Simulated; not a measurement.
# B2Na2P4K4, a composed functional: a self-consistent calculation at fixed positions

Program: an electronic-structure code (development build), plane waves with its own PAW datasets. The cell matches entry 8103457 of the Crystallography Open Database, at 0.988 times its volume per atom.

## Input

Lengths are in Å, energies in eV and positions fractional. Keys for the starting density, mixing and convergence are left out.

```yaml
crystal:
  lattice:
    - [0.0, 4.982373, 0.0]
    - [6.254679, -2.491186, 0.0]
    - [-0.063506, 2.491186, -10.328332]
  atoms:
    - { symbol: B, position: [0.5, 0.0, 0.0] }
    - { symbol: Na, position: [0.29713, 0.46063, 0.86637] }
    - { symbol: Na, position: [0.70287, 0.53937, 0.13363] }
    - { symbol: P, position: [0.46684, 0.30779, 0.37411] }
    - { symbol: P, position: [0.53316, 0.69221, 0.62589] }
    - { symbol: K, position: [0.01732, 0.8547, 0.82006] }
    - { symbol: K, position: [0.98268, 0.1453, 0.17994] }
    - { symbol: B, position: [0.5, 0.5, 0.5] }
    - { symbol: P, position: [0.33593, 0.76023, 0.08837] }
    - { symbol: P, position: [0.66407, 0.23977, 0.91163] }
    - { symbol: K, position: [0.17723, 0.7629, 0.40844] }
    - { symbol: K, position: [0.82277, 0.2371, 0.59156] }
kpoints:
  mp_grid: { grid: [4, 3, 2], shift: [0.0, 0.0, 0.0] }
magnetization:
  spin_polarized: false
scf:
  occupations: { method: fermi_dirac }
  lower_state_search: "off"
hamiltonian:
  pseudopotentials: { kind: paw }
  xc:
    exchange: { pbe: { weight: 1.0, kappa: 1.275, mu: 0.2427 } }
    correlation: pbe
basis:
  ecutwfc: 420
```

## Result

- Free energy: -12543.2887 eV per cell, -1045.2741 eV per atom (its zero depends on the PAW datasets)
- Energy extrapolated to zero smearing: -12543.2887 eV per cell
- Valence electrons: 80
- k-points at the start of the run: 14
- Spin: not polarised

Electrons near each atom are the smooth valence density's integral over a sphere (radii in Å: B 1.15, Na 1.40, P 1.39, K 1.40). The spheres may overlap, only waves up to 11 Å⁻¹ are summed, and the values aren't ionic charges.

| Atom | Electrons |
|---|---|
| B 1 | 3.11 |
| Na 2 | 8.29 |
| Na 3 | 8.29 |
| P 4 | 4.74 |
| P 5 | 4.74 |
| K 6 | 7.83 |
| K 7 | 7.83 |
| B 8 | 3.11 |
| P 9 | 4.76 |
| P 10 | 4.76 |
| K 11 | 7.84 |
| K 12 | 7.84 |

Long-wave Fourier components of the smooth valence density, as the integral over the cell of the density times exp(-iG·r), in electrons:

| h k l | d, Å | Re | Im |
|---|---|---|---|
| 0 0 1 | 10.328 | 5.94 | 0.00 |
| 0 1 0 | 6.255 | -7.83 | 0.00 |
| 0 1 -1 | 5.365 | 0.36 | 0.00 |
| 0 1 1 | 5.335 | -1.13 | 0.00 |
| 0 0 2 | 5.164 | 3.05 | 0.00 |
| 1 -1 1 | 4.519 | 0.18 | 0.00 |
| 1 0 0 | 4.519 | 0.18 | 0.00 |
| 1 -1 0 | 4.514 | 0.93 | 0.00 |
| 1 0 1 | 4.514 | 0.93 | 0.00 |
| 0 1 -2 | 3.994 | 1.61 | 0.00 |
| 0 1 2 | 3.970 | -6.97 | 0.00 |
| 1 -1 2 | 3.845 | -2.91 | 0.00 |
| 1 0 -1 | 3.845 | -2.91 | 0.00 |
| 1 0 2 | 3.837 | 11.8 | 0.00 |

This state isn't known to be the ground state.
